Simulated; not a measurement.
# Ba4OSb2, r2SCAN: a self-consistent calculation at fixed positions

Program: an electronic-structure code (development build), plane waves with its own PAW datasets. The cell is strained, with displaced atoms. It was generated, and needn't be a real material.

## Input

Lengths are in Å, energies in eV and positions fractional. Keys for the starting density, mixing and convergence are left out.

```yaml
crystal:
  lattice:
    - [-0.051858, 5.198265, -0.020052]
    - [5.082887, -0.051858, 0.025035]
    - [2.471606, 2.608372, -8.982843]
  atoms:
    - { symbol: Ba, position: [0.327442, 0.342394, 0.358191] }
    - { symbol: Ba, position: [0.655651, 0.640082, 0.662811] }
    - { symbol: O, position: [0.478008, 0.491098, 0.996246] }
    - { symbol: Sb, position: [0.142213, 0.158625, 0.714362] }
    - { symbol: Sb, position: [0.85978, 0.865908, 0.288739] }
    - { symbol: Ba, position: [0.503242, 0.996471, 0.02496] }
    - { symbol: Ba, position: [0.989497, 0.492534, 0.012488] }
kpoints:
  mp_grid: { grid: [4, 4, 2], shift: [0.0, 0.5, 0.0] }
magnetization:
  spin_polarized: false
scf:
  occupations: { method: cold, width: 0.033 }
  lower_state_search: "off"
hamiltonian:
  pseudopotentials: { kind: paw }
  xc: r2scan
basis:
  ecutwfc: 500
```

## Result

- Free energy: -37434.1296 eV per cell, -5347.7328 eV per atom (its zero depends on the PAW datasets)
- Energy extrapolated to zero smearing: -37434.1296 eV per cell
- Valence electrons: 76
- k-points at the start of the run: 16
- Spin: not polarised

Electrons near each atom are the smooth valence density's integral over a sphere (radii in Å: Ba 1.40, O 0.95, Sb 1.40). The spheres may overlap, only waves up to 11 Å⁻¹ are summed, and the values aren't ionic charges.

| Atom | Electrons |
|---|---|
| Ba 1 | 7.36 |
| Ba 2 | 7.35 |
| O 3 | 5.66 |
| Sb 4 | 13.23 |
| Sb 5 | 13.25 |
| Ba 6 | 7.45 |
| Ba 7 | 7.44 |

Long-wave Fourier components of the smooth valence density, as the integral over the cell of the density times exp(-iG·r), in electrons:

| h k l | d, Å | Re | Im |
|---|---|---|---|
| 0 0 1 | 8.985 | 6.59 | -1.13 |
| 1 0 1 | 5.003 | 4.40 | -0.03 |
| 1 0 0 | 4.983 | 3.48 | -0.67 |
| 0 1 0 | 4.903 | 1.78 | -2.03 |
| 0 1 1 | 4.878 | 5.84 | -2.41 |
| 0 0 2 | 4.492 | -8.04 | -1.58 |
| 1 0 2 | 3.941 | -15.0 | -0.06 |
| 1 0 -1 | 3.911 | -14.9 | 0.58 |
| 0 1 -1 | 3.894 | -15.2 | 2.65 |
| 0 1 2 | 3.857 | -15.3 | -0.30 |
| 1 -1 0 | 3.671 | 25.9 | 2.01 |
| 1 1 1 | 3.598 | 25.3 | 0.10 |
| 1 -1 1 | 3.413 | -12.8 | 1.58 |
| 1 -1 -1 | 3.383 | -12.7 | -1.24 |

This state isn't known to be the ground state.
